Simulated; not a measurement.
# Ce2In6Si, PBE: a self-consistent calculation at fixed positions

Program: an electronic-structure code (development build), plane waves with its own PAW datasets. The cell is a crystal's, with a point defect. It was generated, and needn't be a real material.

## Input

Lengths are in Å, energies in eV and positions fractional. Keys for the starting density, mixing and convergence are left out.

```yaml
crystal:
  lattice:
    - [9.822351, -0.00559, -0.014272]
    - [-0.002795, 4.908619, 0.0047]
    - [-0.007136, 0.0047, 4.917782]
  atoms:
    - { symbol: Ce, position: [0.999895, 0.041852, 0.985466] }
    - { symbol: Ce, position: [0.49317, 0.011228, 0.000461] }
    - { symbol: In, position: [0.010661, 0.507585, 0.485278] }
    - { symbol: In, position: [0.503087, 0.509805, 0.475805] }
    - { symbol: In, position: [0.251327, 0.026572, 0.515957] }
    - { symbol: In, position: [0.744927, 0.0192, 0.443132] }
    - { symbol: In, position: [0.252905, 0.539879, 0.987453] }
    - { symbol: In, position: [0.749341, 0.471715, 0.021881] }
    - { symbol: Si, position: [0.268991, 0.501568, 0.512885] }
kpoints:
  mp_grid: { grid: [2, 4, 4], shift: [0.5, 0.5, 0.5] }
magnetization:
  spin_polarized: false
scf:
  occupations: { method: fermi_dirac }
  lower_state_search: "off"
hamiltonian:
  pseudopotentials: { kind: paw }
  xc: pbe
basis:
  ecutwfc: 420
```

## Result

- Free energy: -47373.2725 eV per cell, -5263.6969 eV per atom (its zero depends on the PAW datasets)
- Energy extrapolated to zero smearing: -47372.9905 eV per cell
- Valence electrons: 106
- k-points at the start of the run: 16
- Spin: not polarised

Electrons near each atom are the smooth valence density's integral over a sphere (radii in Å: Ce 1.40, In 1.40, Si 1.40). The spheres may overlap, only waves up to 11 Å⁻¹ are summed, and the values aren't ionic charges.

| Atom | Electrons |
|---|---|
| Ce 1 | 9.28 |
| Ce 2 | 9.30 |
| In 3 | 11.49 |
| In 4 | 11.61 |
| In 5 | 11.71 |
| In 6 | 11.39 |
| In 7 | 11.70 |
| In 8 | 11.40 |
| Si 9 | 3.95 |

Long-wave Fourier components of the smooth valence density, as its integral over the cell times exp(-iG·r), in electrons:

| h k l | d, Å | Re | Im |
|---|---|---|---|
| 1 0 0 | 9.822 | -1.20 | -4.55 |
| 0 0 1 | 4.918 | -6.35 | -4.78 |
| 2 0 0 | 4.911 | -7.09 | -0.67 |
| 0 1 0 | 4.909 | -7.06 | -3.73 |
| 1 0 -1 | 4.402 | -6.33 | 1.56 |
| 1 -1 0 | 4.393 | -3.89 | 3.87 |
| 1 0 1 | 4.392 | 7.01 | 4.27 |
| 1 1 0 | 4.389 | 3.61 | 0.78 |
| 2 0 -1 | 3.480 | -4.14 | 1.31 |
| 0 1 1 | 3.478 | -3.69 | 0.95 |
| 2 -1 0 | 3.474 | -4.58 | 0.10 |
| 0 1 -1 | 3.471 | -3.02 | -0.59 |
| 2 0 1 | 3.470 | -5.02 | 3.07 |
| 2 1 0 | 3.470 | -4.63 | 1.81 |

This state isn't known to be the ground state.
